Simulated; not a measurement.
# Sb2PbNa5, a composed functional: a self-consistent calculation at fixed positions

Program: an electronic-structure code (development build), plane waves with its own PAW datasets. The cell is a crystal's, with a point defect. It was generated, and needn't be a real material.

## Input

Lengths are in Å, energies in eV and positions fractional. Keys for the starting density, mixing and convergence are left out.

```yaml
crystal:
  lattice:
    - [5.299325, -0.080589, -0.002862]
    - [-2.719454, 4.748856, 0.0017]
    - [-0.005072, 0.00055, 9.545038]
  atoms:
    - { symbol: Sb, position: [0.270982, 0.658312, 0.204887] }
    - { symbol: Sb, position: [0.656507, 0.366117, 0.725058] }
    - { symbol: Pb, position: [0.024936, 0.042147, 0.259916] }
    - { symbol: Na, position: [0.991302, 0.90746, 0.735059] }
    - { symbol: Na, position: [0.281001, 0.637867, 0.608777] }
    - { symbol: Na, position: [0.653565, 0.270401, 0.044014] }
    - { symbol: Na, position: [0.370687, 0.733507, 0.91427] }
    - { symbol: Na, position: [0.67504, 0.347875, 0.43582] }
kpoints:
  mp_grid: { grid: [4, 4, 2], shift: [0.0, 0.5, 0.0] }
magnetization:
  spin_polarized: false
scf:
  occupations: { method: fermi_dirac }
  lower_state_search: "off"
hamiltonian:
  pseudopotentials: { kind: paw }
  xc: { exchange: r2scan, correlation: pbe }
basis:
  ecutwfc: 500
```

## Result

- Free energy: -32361.7386 eV per cell, -4045.2173 eV per atom (its zero depends on the PAW datasets)
- Energy extrapolated to zero smearing: -32361.7086 eV per cell
- Valence electrons: 89
- k-points at the start of the run: 16
- Spin: not polarised

Electrons near each atom are the smooth valence density's integral over a sphere (radii in Å: Sb 1.40, Pb 1.40, Na 1.40). The spheres may overlap, only waves up to 11 Å⁻¹ are summed, and the values aren't ionic charges.

| Atom | Electrons |
|---|---|
| Sb 1 | 13.11 |
| Sb 2 | 13.23 |
| Pb 3 | 11.97 |
| Na 4 | 8.39 |
| Na 5 | 8.24 |
| Na 6 | 8.25 |
| Na 7 | 8.28 |
| Na 8 | 8.27 |

Long-wave Fourier components of the smooth valence density, as its integral over the cell times exp(-iG·r), in electrons:

| h k l | d, Å | Re | Im |
|---|---|---|---|
| 0 0 1 | 9.545 | 1.20 | 0.11 |
| 0 0 2 | 4.772 | -22.6 | -9.57 |
| 0 1 0 | 4.707 | -9.09 | 2.05 |
| 1 -1 0 | 4.677 | -13.9 | -6.69 |
| 1 0 0 | 4.559 | -4.70 | -2.88 |
| 0 1 1 | 4.222 | 3.45 | -2.31 |
| 0 1 -1 | 4.221 | 5.26 | 10.7 |
| 1 -1 -1 | 4.202 | -18.1 | 6.20 |
| 1 -1 1 | 4.198 | 6.33 | 5.08 |
| 1 0 -1 | 4.115 | 5.20 | 4.39 |
| 1 0 1 | 4.112 | -15.1 | -11.8 |
| 0 1 2 | 3.351 | -5.04 | -0.89 |
| 0 1 -2 | 3.351 | -10.4 | -13.1 |
| 1 -1 -2 | 3.342 | -17.5 | -3.69 |

This state isn't known to be the ground state.
